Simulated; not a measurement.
# YSb2Rh2, a composed functional: a self-consistent calculation at fixed positions

Program: an electronic-structure code (development build), plane waves with its own PAW datasets. The cell is a known structure type with other elements put in, at an estimated volume. It was generated, and needn't be a real material.

## Input

Lengths are in Å, energies in eV and positions fractional. Keys for the starting density, mixing and convergence are left out.

```yaml
crystal:
  lattice:
    - [0.0, 4.398445, 0.0]
    - [4.398445, 0.0, 0.0]
    - [2.199222, 2.199222, -5.412127]
  atoms:
    - { symbol: "Y", position: [0.0, 0.0, 0.0] }
    - { symbol: Sb, position: [0.375, 0.375, 0.25] }
    - { symbol: Sb, position: [0.625, 0.625, 0.75] }
    - { symbol: Rh, position: [0.75, 0.25, 0.5] }
    - { symbol: Rh, position: [0.25, 0.75, 0.5] }
kpoints:
  mp_grid: { grid: [3, 3, 2], shift: [0, 0, 0] }
magnetization:
  spin_polarized: false
scf:
  occupations: { method: fermi_dirac }
hamiltonian:
  pseudopotentials: { kind: paw }
  xc:
    exchange: pbe
    correlation: pbe
    exx: { coeff: 0.347, omega: 0.118 }
basis:
  ecutwfc: 420
```

## Result

The hybrid ran on the mesh above. Its free energy and density were then corrected to a 5×5×4 mesh, by adding the change that a PBE run showed between the two meshes.

- Free energy: -29648.3711 eV per cell, -5929.6742 eV per atom (its zero depends on the PAW datasets)
- Valence electrons: 75
- k-points at the start of the run: 8
- Spin: not polarised

Electrons near each atom are the smooth valence density's integral over a sphere (radii in Å: Y 1.40, Sb 1.40, Rh 1.40). The spheres may overlap, only waves up to 11 Å⁻¹ are summed, and the values aren't ionic charges.

| Atom | Electrons |
|---|---|
| Y 1 | 8.64 |
| Sb 2 | 13.38 |
| Sb 3 | 13.38 |
| Rh 4 | 16.48 |
| Rh 5 | 16.48 |

Long-wave Fourier components of the smooth valence density, as its integral over the cell times exp(-iG·r), in electrons:

| h k l | d, Å | Re | Im |
|---|---|---|---|
| 0 0 1 | 5.412 | -21.1 | 0.00 |
| 0 1 0 | 4.075 | -8.56 | 0.00 |
| 0 1 1 | 4.075 | -8.57 | 0.00 |
| 1 0 0 | 4.075 | -8.56 | 0.00 |
| 1 0 1 | 4.075 | -8.57 | 0.00 |
| 1 -1 0 | 3.110 | 1.26 | 0.00 |
| 1 1 1 | 3.110 | 1.27 | 0.00 |
| 0 1 2 | 2.790 | 16.4 | 0.00 |
| 0 1 -1 | 2.790 | 16.4 | 0.00 |
| 1 0 2 | 2.790 | 16.4 | 0.00 |
| 1 0 -1 | 2.790 | 16.4 | 0.00 |
| 0 0 2 | 2.706 | 7.81 | 0.00 |
| 1 -1 1 | 2.697 | 24.0 | 0.00 |
| 1 -1 -1 | 2.697 | 24.0 | 0.00 |

This state isn't known to be the ground state.
